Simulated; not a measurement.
# Ca2Cl4O8Sc2Cd6, r2SCAN: a self-consistent calculation at fixed positions

Program: an electronic-structure code (development build), plane waves with its own PAW datasets. The cell is a stack of two films. It was generated, and needn't be a real material.

## Input

Lengths are in Å, energies in eV and positions fractional. Keys for the starting density, mixing and convergence are left out.

```yaml
crystal:
  lattice:
    - [6.454992, 0.016159, 0.01327]
    - [2.801653, 5.965001, -0.01053]
    - [0.02993, -0.039942, 14.640953]
  atoms:
    - { symbol: Ca, position: [0.653327, 0.252297, 0.375408] }
    - { symbol: Ca, position: [0.796753, 0.402829, 0.047479] }
    - { symbol: Cl, position: [0.448184, 0.071693, 0.243773] }
    - { symbol: Cl, position: [0.020943, 0.619156, 0.184828] }
    - { symbol: Cl, position: [0.380974, 0.635964, 0.47597] }
    - { symbol: Cl, position: [0.818453, 0.174963, 0.576709] }
    - { symbol: O, position: [0.524129, 0.533589, 0.234146] }
    - { symbol: O, position: [0.922299, 0.151645, 0.192868] }
    - { symbol: O, position: [0.944299, 0.41657, 0.378159] }
    - { symbol: O, position: [0.522946, 0.245407, 0.049412] }
    - { symbol: O, position: [0.894102, 0.905024, 0.388576] }
    - { symbol: O, position: [0.560571, 0.784747, 0.049261] }
    - { symbol: O, position: [0.388127, 0.143331, 0.470315] }
    - { symbol: O, position: [0.822886, 0.690312, 0.57923] }
    - { symbol: Sc, position: [0.30407, 0.608638, 0.899056] }
    - { symbol: Sc, position: [0.66667, 0.940765, 0.722628] }
    - { symbol: Cd, position: [0.816182, 0.116167, 0.893506] }
    - { symbol: Cd, position: [0.138258, 0.955925, 0.73501] }
    - { symbol: Cd, position: [0.297496, 0.121262, 0.887786] }
    - { symbol: Cd, position: [0.118408, 0.464933, 0.742779] }
    - { symbol: Cd, position: [0.807104, 0.63657, 0.890731] }
    - { symbol: Cd, position: [0.623806, 0.452899, 0.725938] }
kpoints:
  mp_grid: { grid: [3, 3, 2], shift: [0.0, 0.0, 0.5] }
magnetization:
  spin_polarized: false
scf:
  occupations: { method: fermi_dirac }
  lower_state_search: "off"
hamiltonian:
  pseudopotentials: { kind: paw }
  xc: r2scan
basis:
  ecutwfc: 500
```

## Result

- Free energy: -66383.9891 eV per cell, -3017.4540 eV per atom (its zero depends on the PAW datasets)
- Energy extrapolated to zero smearing: -66383.3172 eV per cell
- Valence electrons: 238
- k-points at the start of the run: 9
- Spin: not polarised

Electrons near each atom are the smooth valence density's integral over a sphere (radii in Å: Ca 1.40, Cl 1.28, O 0.95, Sc 1.40, Cd 1.40). The spheres may overlap, only waves up to 11 Å⁻¹ are summed, and the values aren't ionic charges.

| Atom | Electrons |
|---|---|
| Ca 1 | 8.43 |
| Ca 2 | 8.46 |
| Cl 3 | 5.87 |
| Cl 4 | 5.88 |
| Cl 5 | 5.95 |
| Cl 6 | 6.06 |
| O 7 | 5.13 |
| O 8 | 5.16 |
| O 9 | 5.12 |
| O 10 | 5.28 |
| O 11 | 5.21 |
| O 12 | 5.30 |
| O 13 | 5.15 |
| O 14 | 5.22 |
| Sc 15 | 9.20 |
| Sc 16 | 9.20 |
| Cd 17 | 18.69 |
| Cd 18 | 18.66 |
| Cd 19 | 18.64 |
| Cd 20 | 18.67 |
| Cd 21 | 18.75 |
| Cd 22 | 18.61 |

Long-wave Fourier components of the smooth valence density, as its integral over the cell times exp(-iG·r), in electrons:

| h k l | d, Å | Re | Im |
|---|---|---|---|
| 0 0 1 | 14.641 | 33.0 | 70.2 |
| 0 0 2 | 7.320 | -34.0 | 42.1 |
| 0 1 0 | 5.958 | -8.00 | -20.1 |
| 1 0 0 | 5.836 | 5.01 | 28.3 |
| 0 1 -1 | 5.529 | 4.75 | -2.41 |
| 1 1 0 | 5.509 | 5.52 | -5.58 |
| 0 1 1 | 5.508 | -4.86 | -3.80 |
| 1 0 1 | 5.432 | 6.76 | 19.6 |
| 1 0 -1 | 5.410 | -6.63 | -9.82 |
| 1 1 1 | 5.157 | -3.04 | -13.5 |
| 1 1 -1 | 5.155 | -18.0 | -9.59 |
| 0 0 3 | 4.880 | -8.54 | -11.3 |
| 0 1 -2 | 4.633 | -3.53 | -12.1 |
| 0 1 2 | 4.609 | 16.6 | 10.6 |

This state isn't known to be the ground state.
